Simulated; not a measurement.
# Ga8Mo2K4, a composed functional: a self-consistent calculation at fixed positions

Program: an electronic-structure code (development build), plane waves with its own PAW datasets. The cell is a known structure type with other elements put in, at an estimated volume. It was generated, and needn't be a real material.

## Input

Lengths are in Å, energies in eV and positions fractional. Keys for the starting density, mixing and convergence are left out.

```yaml
crystal:
  lattice:
    - [0.0, 5.54326004, 5.54326004]
    - [5.54326004, 0.0, 5.54326004]
    - [5.54326004, 5.54326004, 0.0]
  atoms:
    - { symbol: Ga, position: [0.26271, 0.26271, 0.26271] }
    - { symbol: Ga, position: [0.28813, 0.73729, 0.73729] }
    - { symbol: Ga, position: [0.26271, 0.26271, 0.71187] }
    - { symbol: Ga, position: [0.73729, 0.28813, 0.73729] }
    - { symbol: Ga, position: [0.71187, 0.26271, 0.26271] }
    - { symbol: Ga, position: [0.73729, 0.73729, 0.73729] }
    - { symbol: Ga, position: [0.26271, 0.71187, 0.26271] }
    - { symbol: Ga, position: [0.73729, 0.73729, 0.28813] }
    - { symbol: Mo, position: [0.375, 0.375, 0.375] }
    - { symbol: Mo, position: [0.625, 0.625, 0.625] }
    - { symbol: K, position: [0.0, 0.0, 0.0] }
    - { symbol: K, position: [0.5, 0.0, 0.0] }
    - { symbol: K, position: [0.0, 0.0, 0.5] }
    - { symbol: K, position: [0.0, 0.5, 0.0] }
kpoints:
  mp_grid: { grid: [3, 3, 3], shift: [0.0, 0.0, 0.0] }
magnetization:
  spin_polarized: false
scf:
  occupations: { method: fermi_dirac }
  lower_state_search: "off"
hamiltonian:
  pseudopotentials: { kind: paw }
  xc: { exchange: pbe, correlation: lda }
basis:
  ecutwfc: 420
```

## Result

- Free energy: -46761.3166 eV per cell, -3340.0940 eV per atom (its zero depends on the PAW datasets)
- Energy extrapolated to zero smearing: -46761.1508 eV per cell
- Valence electrons: 168
- k-points at the start of the run: 4
- Spin: not polarised

Electrons near each atom are the smooth valence density's integral over a sphere (radii in Å: Ga 1.40, Mo 1.40, K 1.40). The spheres may overlap, only waves up to 11 Å⁻¹ are summed, and the values aren't ionic charges.

| Atom | Electrons |
|---|---|
| Ga 1 | 12.30 |
| Ga 2 | 12.30 |
| Ga 3 | 12.30 |
| Ga 4 | 12.30 |
| Ga 5 | 12.30 |
| Ga 6 | 12.30 |
| Ga 7 | 12.30 |
| Ga 8 | 12.30 |
| Mo 9 | 13.59 |
| Mo 10 | 13.59 |
| K 11 | 8.00 |
| K 12 | 8.00 |
| K 13 | 8.00 |
| K 14 | 8.00 |

Long-wave Fourier components of the smooth valence density, as its integral over the cell times exp(-iG·r), in electrons:

| h k l | d, Å | Re | Im |
|---|---|---|---|
| 0 0 1 | 6.401 | -13.4 | 0.00 |
| 0 1 0 | 6.401 | -13.4 | 0.00 |
| 1 0 0 | 6.401 | -13.4 | 0.00 |
| 1 1 1 | 6.401 | 13.4 | 0.00 |
| 0 1 -1 | 3.920 | 22.0 | 0.00 |
| 1 0 -1 | 3.920 | 22.0 | 0.00 |
| 1 1 2 | 3.920 | -22.0 | 0.00 |
| 1 2 1 | 3.920 | -22.0 | 0.00 |
| 1 -1 0 | 3.920 | 22.0 | 0.00 |
| 2 1 1 | 3.920 | -22.0 | 0.00 |
| 0 1 2 | 3.343 | 26.4 | 0.00 |
| 0 2 1 | 3.343 | 26.4 | 0.00 |
| 1 0 2 | 3.343 | 26.4 | 0.00 |
| 1 2 2 | 3.343 | 26.4 | 0.00 |

This state isn't known to be the ground state.
